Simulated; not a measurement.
# F6AgBr, PBE: a self-consistent calculation at fixed positions

Program: an electronic-structure code (development build), plane waves with its own PAW datasets. The cell is a known structure type with other elements put in, then strained and with its atoms displaced. It was generated, and needn't be a real material.

## Input

Lengths are in Å, energies in eV and positions fractional. Keys for the starting density, mixing and convergence are left out.

```yaml
crystal:
  lattice:
    - [5.413677, 0.02294, -0.003939]
    - [-2.610654, 4.71271, -0.014748]
    - [0.055757, -2.834649, 5.075473]
  atoms:
    - { symbol: F, position: [0.275518, 0.890431, 0.733912] }
    - { symbol: F, position: [0.74791, 0.1707, 0.273351] }
    - { symbol: F, position: [0.580353, 0.436339, 0.704553] }
    - { symbol: F, position: [0.382911, 0.542473, 0.270843] }
    - { symbol: F, position: [0.914781, 0.143035, 0.749186] }
    - { symbol: F, position: [0.142507, 0.839178, 0.264671] }
    - { symbol: Ag, position: [0.932202, 0.958974, 0.00518] }
    - { symbol: Br, position: [0.489347, 0.058108, 0.568765] }
kpoints:
  mp_grid: { grid: [4, 5, 4], shift: [0.0, 0.0, 0.0] }
magnetization:
  spin_polarized: false
scf:
  occupations: { method: fermi_dirac }
  lower_state_search: "off"
hamiltonian:
  pseudopotentials: { kind: paw }
  xc: pbe
basis:
  ecutwfc: 420
```

## Result

- Free energy: -15212.0006 eV per cell, -1901.5001 eV per atom (its zero depends on the PAW datasets)
- Energy extrapolated to zero smearing: -15211.9761 eV per cell
- Valence electrons: 68
- k-points at the start of the run: 42
- Spin: not polarised

Electrons near each atom are the smooth valence density's integral over a sphere (radii in Å: F 0.96, Ag 1.40, Br 1.40). The spheres may overlap, only waves up to 11 Å⁻¹ are summed, and the values aren't ionic charges.

| Atom | Electrons |
|---|---|
| F 1 | 6.74 |
| F 2 | 6.62 |
| F 3 | 6.79 |
| F 4 | 6.57 |
| F 5 | 6.60 |
| F 6 | 6.57 |
| Ag 7 | 17.88 |
| Br 8 | 7.45 |

Long-wave Fourier components of the smooth valence density, as its integral over the cell times exp(-iG·r), in electrons:

| h k l | d, Å | Re | Im |
|---|---|---|---|
| 0 0 1 | 5.066 | 7.03 | 0.77 |
| 1 0 0 | 4.590 | 8.17 | 3.43 |
| 1 -1 0 | 4.456 | 7.27 | 0.71 |
| 0 1 -1 | 4.431 | 7.02 | 1.50 |
| 0 1 0 | 4.116 | 21.1 | 0.54 |
| 1 -1 1 | 3.946 | 22.6 | 7.07 |
| 1 0 -1 | 3.938 | 20.8 | 7.81 |
| 1 0 1 | 3.037 | 13.1 | 3.93 |
| 1 -1 -1 | 2.956 | 9.62 | 1.75 |
| 0 1 -2 | 2.877 | 10.4 | 4.66 |
| 1 1 -1 | 2.746 | -4.63 | 9.75 |
| 2 -1 0 | 2.705 | -0.32 | 10.1 |
| 1 -2 1 | 2.691 | -1.38 | -0.19 |
| 0 1 1 | 2.626 | 14.5 | 6.60 |

This state isn't known to be the ground state.
